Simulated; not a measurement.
# Ga8Er2V4, r2SCAN +U: a self-consistent calculation at fixed positions

Program: an electronic-structure code (development build), plane waves with its own PAW datasets. The cell is a slab in vacuum. It was generated, and needn't be a real material.

## Input

Lengths are in Å, energies in eV and positions fractional. Keys for the starting density, mixing and convergence are left out.

```yaml
crystal:
  lattice:
    - [6.568443, 0.0, 0.0]
    - [0.06214, -5.108151, 0.0]
    - [0.0, 0.0, 22.28020592]
  atoms:
    - { symbol: Ga, position: [0.615911, 0.911698, 0.46469994] }
    - { symbol: Ga, position: [0.109317, 0.378443, 0.61264902] }
    - { symbol: Ga, position: [0.100803, 0.390652, 0.43888252] }
    - { symbol: Ga, position: [0.606496, 0.884137, 0.58976733] }
    - { symbol: Ga, position: [0.712987, 0.390865, 0.43873772] }
    - { symbol: Ga, position: [0.207947, 0.903052, 0.58883676] }
    - { symbol: Ga, position: [0.224168, 0.888395, 0.47478287] }
    - { symbol: Ga, position: [0.715289, 0.372383, 0.61849545] }
    - { symbol: Er, position: [0.910749, 0.88434, 0.38150455] }
    - { symbol: Er, position: [0.396154, 0.386319, 0.52901065] }
    - { symbol: V, position: [0.40636, 0.143239, 0.38329918] }
    - { symbol: V, position: [0.904964, 0.641059, 0.53263199] }
    - { symbol: V, position: [0.401471, 0.648897, 0.38251026] }
    - { symbol: V, position: [0.910581, 0.123396, 0.52493381] }
kpoints:
  mp_grid: { grid: [3, 4, 1], shift: [0.5, 0.5, 0.0] }
magnetization:
  spin_polarized: false
scf:
  occupations: { method: gaussian, width: 0.191 }
hamiltonian:
  pseudopotentials: { kind: paw }
  xc: r2scan
  hubbard:
    projectors: all-electron-ortho-atomic
    sites:
      - { species: Er, l: f, u_eff: 2.87 }
      - { species: V, l: d, u_eff: 6.7 }
efield:
  axis: 3
  dipole_correction: true
basis:
  ecutwfc: 500
```

## Result

- Free energy: -66156.9199 eV per cell, -4725.4943 eV per atom (its zero depends on the PAW datasets)
- Energy extrapolated to zero smearing: -66156.8676 eV per cell
- Valence electrons: 200
- k-points at the start of the run: 6
- Spin: not polarised

Electrons near each atom are the smooth valence density's integral over a sphere (radii in Å: Ga 1.40, Er 1.40, V 1.40). The spheres may overlap, only waves up to 11 Å⁻¹ are summed, and the values aren't ionic charges.

| Atom | Electrons |
|---|---|
| Ga 1 | 12.45 |
| Ga 2 | 12.14 |
| Ga 3 | 12.32 |
| Ga 4 | 12.05 |
| Ga 5 | 12.36 |
| Ga 6 | 12.17 |
| Ga 7 | 12.40 |
| Ga 8 | 12.02 |
| Er 9 | 20.10 |
| Er 10 | 20.22 |
| V 11 | 12.10 |
| V 12 | 12.24 |
| V 13 | 12.08 |
| V 14 | 12.32 |

Eigenvalues of the Hubbard occupation matrices (for one spin):

- Er 9 4f: 0.00 0.97 0.99 0.99 1.00 1.00 1.00
- Er 10 4f: 0.00 0.95 0.96 0.99 0.99 0.99 0.99
- V 11 3d: 0.03 0.04 0.06 0.81 0.91
- V 12 3d: 0.07 0.09 0.11 0.78 0.84
- V 13 3d: 0.03 0.04 0.06 0.89 0.91
- V 14 3d: 0.07 0.09 0.10 0.79 0.84

Long-wave Fourier components of the smooth valence density, as its integral over the cell times exp(-iG·r), in electrons:

| h k l | d, Å | Re | Im |
|---|---|---|---|
| 0 0 1 | 22.280 | -172 | -7.12 |
| 0 0 2 | 11.140 | 103 | 8.76 |
| 0 0 3 | 7.427 | -24.8 | -3.75 |
| 1 0 0 | 6.568 | 1.50 | -1.38 |
| 1 0 1 | 6.300 | -2.39 | 4.00 |
| 1 0 -1 | 6.300 | -0.05 | -0.57 |
| 1 0 2 | 5.658 | 0.89 | -5.42 |
| 1 0 -2 | 5.658 | -0.04 | 0.46 |
| 0 0 4 | 5.570 | -29.0 | -4.24 |
| 0 1 0 | 5.108 | 3.33 | -1.92 |
| 0 1 1 | 4.979 | 8.16 | -7.85 |
| 0 1 -1 | 4.979 | -12.5 | 12.7 |
| 1 0 3 | 4.920 | 2.90 | 4.77 |
| 1 0 -3 | 4.920 | -1.77 | 1.38 |

This state isn't known to be the ground state.
